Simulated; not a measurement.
# SmSn3, PBE: a self-consistent calculation at fixed positions

Program: an electronic-structure code (development build), plane waves with its own PAW datasets. The cell is a known structure type with other elements put in, then strained and with its atoms displaced. It was generated, and needn't be a real material.

## Input

Lengths are in Å, energies in eV and positions fractional. Keys for the starting density, mixing and convergence are left out.

```yaml
crystal:
  lattice:
    - [4.811878, -0.108885, 0.038371]
    - [-0.108885, 4.801735, -0.112059]
    - [0.038371, -0.112059, 4.478796]
  atoms:
    - { symbol: Sm, position: [0.000722, 0.984706, 0.982284] }
    - { symbol: Sn, position: [0.989262, 0.500241, 0.502648] }
    - { symbol: Sn, position: [0.509503, 0.008357, 0.481593] }
    - { symbol: Sn, position: [0.493139, 0.500353, 0.016052] }
kpoints:
  mp_grid: { grid: [4, 4, 4], shift: [0.5, 0.0, 0.0] }
magnetization:
  spin_polarized: false
scf:
  occupations: { method: fermi_dirac }
  lower_state_search: "off"
hamiltonian:
  pseudopotentials: { kind: paw }
  xc: pbe
basis:
  ecutwfc: 420
```

## Result

- Free energy: -26314.8755 eV per cell, -6578.7189 eV per atom (its zero depends on the PAW datasets)
- Energy extrapolated to zero smearing: -26314.5101 eV per cell
- Valence electrons: 58
- k-points at the start of the run: 32
- Spin: not polarised

Electrons near each atom are the smooth valence density's integral over a sphere (radii in Å: Sm 1.40, Sn 1.40). The spheres may overlap, only waves up to 11 Å⁻¹ are summed, and the values aren't ionic charges.

| Atom | Electrons |
|---|---|
| Sm 1 | 13.76 |
| Sn 2 | 12.24 |
| Sn 3 | 12.24 |
| Sn 4 | 12.22 |

Long-wave Fourier components of the smooth valence density, as its integral over the cell times exp(-iG·r), in electrons:

| h k l | d, Å | Re | Im |
|---|---|---|---|
| 1 0 0 | 4.808 | 1.18 | 0.87 |
| 0 1 0 | 4.794 | 1.10 | 0.65 |
| 0 0 1 | 4.475 | 0.99 | -0.81 |
| 1 -1 0 | 3.473 | 0.66 | -1.15 |
| 0 1 -1 | 3.352 | 0.80 | 0.61 |
| 1 1 0 | 3.321 | 0.60 | 1.65 |
| 1 0 1 | 3.300 | 0.54 | 1.56 |
| 1 0 -1 | 3.251 | 0.47 | -4.57 |
| 0 1 1 | 3.196 | 0.35 | 2.07 |
| 1 -1 1 | 2.806 | 31.0 | 0.89 |
| 1 1 -1 | 2.696 | 29.5 | -0.16 |
| 1 -1 -1 | 2.685 | 29.3 | -0.82 |
| 1 1 1 | 2.638 | 28.9 | 1.46 |
| 2 0 0 | 2.404 | 26.2 | 0.61 |

This state isn't known to be the ground state.
